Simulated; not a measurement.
# MnO3Ba, LDA +U: a self-consistent calculation at fixed positions

Program: an electronic-structure code (development build), plane waves with its own PAW datasets. The cell is a known structure type with other elements put in, at an estimated volume. It was generated, and needn't be a real material.

## Input

Lengths are in Å, energies in eV and positions fractional. Keys for the starting density, mixing and convergence are left out.

```yaml
crystal:
  lattice:
    - [3.84486735, 0.0, 0.0]
    - [0.0, 3.84486735, 0.0]
    - [0.0, 0.0, 3.84486735]
  atoms:
    - { symbol: Mn, position: [0.0, 0.0, 0.0], spin: 3.0 }
    - { symbol: O, position: [0.5, 0.0, 0.0] }
    - { symbol: O, position: [0.0, 0.5, 0.0] }
    - { symbol: O, position: [0.0, 0.0, 0.5] }
    - { symbol: Ba, position: [0.5, 0.5, 0.5] }
kpoints:
  mp_grid: { grid: [5, 5, 5], shift: [0.5, 0.5, 0.5] }
magnetization:
  spin_polarized: true
scf:
  occupations: { method: fermi_dirac }
hamiltonian:
  pseudopotentials: { kind: paw }
  xc: lda
  hubbard:
    projectors: all-electron-ortho-atomic
    sites: [{ species: Mn, l: d, u_eff: 4.04 }]
basis:
  ecutwfc: 420
```

## Result

- Free energy: -11287.5141 eV per cell, -2257.5028 eV per atom (its zero depends on the PAW datasets)
- Energy extrapolated to zero smearing: -11287.4911 eV per cell
- Valence electrons: 43
- k-points at the start of the run: 10
- Spin: collinear
- Total spin moment of the cell: about 3.0 μB

Electrons near each atom are the smooth valence density's integral over a sphere (radii in Å: Mn 1.40, O 0.95, Ba 1.40). The spheres may overlap, only waves up to 11 Å⁻¹ are summed, and the values aren't ionic charges. The spin moments are the program's own, from other spheres that don't overlap.

| Atom | Electrons | Spin moment, μB |
|---|---|---|
| Mn 1 | 15.60 | 2.79 |
| O 2 | 5.69 | -0.06 |
| O 3 | 5.69 | -0.06 |
| O 4 | 5.69 | -0.06 |
| Ba 5 | 7.52 | 0.01 |

Eigenvalues of the Hubbard occupation matrices (spin up; spin down):

- Mn 1 3d: 0.57 0.57 0.99 0.99 0.99; 0.15 0.15 0.15 0.27 0.27

Long-wave Fourier components of the smooth valence density, as its integral over the cell times exp(-iG·r), in electrons:

| h k l | d, Å | Re | Im |
|---|---|---|---|
| 0 0 1 | 3.845 | 11.5 | 0.00 |
| 0 1 0 | 3.845 | 11.5 | 0.00 |
| 1 0 0 | 3.845 | 11.5 | 0.00 |
| 0 1 1 | 2.719 | 8.17 | 0.00 |
| 0 1 -1 | 2.719 | 8.17 | 0.00 |
| 1 0 1 | 2.719 | 8.17 | 0.00 |
| 1 0 -1 | 2.719 | 8.17 | 0.00 |
| 1 1 0 | 2.719 | 8.17 | 0.00 |
| 1 -1 0 | 2.719 | 8.17 | 0.00 |
| 1 1 1 | 2.220 | -3.66 | 0.00 |
| 1 1 -1 | 2.220 | -3.66 | 0.00 |
| 1 -1 1 | 2.220 | -3.66 | 0.00 |
| 1 -1 -1 | 2.220 | -3.66 | 0.00 |
| 0 0 2 | 1.922 | 16.4 | 0.00 |

This state isn't known to be the ground state.
